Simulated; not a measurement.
# Nd2O2Cl2, LDA with spin-orbit coupling: a self-consistent calculation at fixed positions

Program: an electronic-structure code (development build), plane waves with its own PAW datasets. The cell is strained, with displaced atoms. It was generated, and needn't be a real material.

## Input

Lengths are in Å, energies in eV and positions fractional. Keys for the starting density, mixing and convergence are left out.

```yaml
crystal:
  lattice:
    - [4.122152, 0.033726, -0.059792]
    - [0.033726, 3.976372, 0.070409]
    - [-0.100923, 0.118843, 6.697057]
  atoms:
    - { symbol: Nd, position: [0.044094, 0.48096, 0.172017], spin: 3, spin_axis: [-0.01507, 0.01774, 0.99973] }
    - { symbol: Nd, position: [0.491947, 0.000372, 0.828875], spin: 3, spin_axis: [-0.01507, 0.01774, 0.99973] }
    - { symbol: O, position: [0.031287, 0.982391, 0.010935] }
    - { symbol: O, position: [0.53608, 0.497614, 0.002259] }
    - { symbol: Cl, position: [0.964143, 0.507809, 0.639112] }
    - { symbol: Cl, position: [0.514631, 0.022403, 0.357273] }
kpoints:
  mp_grid: { grid: [5, 5, 3], shift: [0.5, 0.0, 0.0] }
magnetization:
  noncollinear: true
  spin_orbit: true
scf:
  occupations: { method: fermi_dirac }
hamiltonian:
  pseudopotentials: { kind: paw_fr }
  xc: lda
basis:
  ecutwfc: 420
```

## Result

- Free energy: -17513.2799 eV per cell, -2918.8800 eV per atom (its zero depends on the PAW datasets)
- Energy extrapolated to zero smearing: -17512.9958 eV per cell
- Valence electrons: 54
- k-points at the start of the run: 75
- Spin: spinor wavefunctions
- Total spin moment of the cell: about (-0.7, 5.8, -0.2) μB

Electrons near each atom are the smooth valence density's integral over a sphere (radii in Å: Nd 1.40, O 0.95, Cl 1.28). The spheres may overlap, only waves up to 11 Å⁻¹ are summed, and the values aren't ionic charges. The spin moments are the program's own, under a smooth weight round each atom that overlaps its neighbours', so an atom can show some of a neighbour's spin and they needn't add up to the total.

| Atom | Electrons | Spin moment (x, y, z), μB |
|---|---|---|
| Nd 1 | 11.61 | -0.34, 2.73, -0.12 |
| Nd 2 | 11.57 | -0.34, 2.79, -0.11 |
| O 3 | 5.69 | -0.01, 0.04, 0.00 |
| O 4 | 5.68 | 0.00, 0.03, 0.00 |
| Cl 5 | 6.20 | 0.00, -0.01, 0.00 |
| Cl 6 | 6.21 | 0.00, -0.01, 0.00 |

Long-wave Fourier components of the smooth valence density, as its integral over the cell times exp(-iG·r), in electrons:

| h k l | d, Å | Re | Im |
|---|---|---|---|
| 0 0 1 | 6.692 | 14.7 | -0.61 |
| 1 0 0 | 4.120 | -0.41 | -1.21 |
| 0 1 0 | 3.974 | -0.01 | -1.02 |
| 1 0 -1 | 3.557 | 1.89 | 5.37 |
| 0 1 1 | 3.472 | -1.28 | 7.06 |
| 1 0 1 | 3.462 | -2.18 | -9.02 |
| 0 1 -1 | 3.364 | 1.46 | -6.32 |
| 0 0 2 | 3.346 | -0.17 | -0.78 |
| 1 1 0 | 2.886 | -10.2 | -0.45 |
| 1 -1 0 | 2.836 | -9.68 | -1.36 |
| 1 -1 -1 | 2.655 | 3.95 | -0.21 |
| 1 1 1 | 2.655 | 8.39 | -1.41 |
| 1 1 -1 | 2.645 | 4.64 | -0.67 |
| 1 0 -2 | 2.636 | 0.91 | 15.9 |

This state isn't known to be the ground state. An open f shell has many self-consistent states, and a run often ends in a higher one.
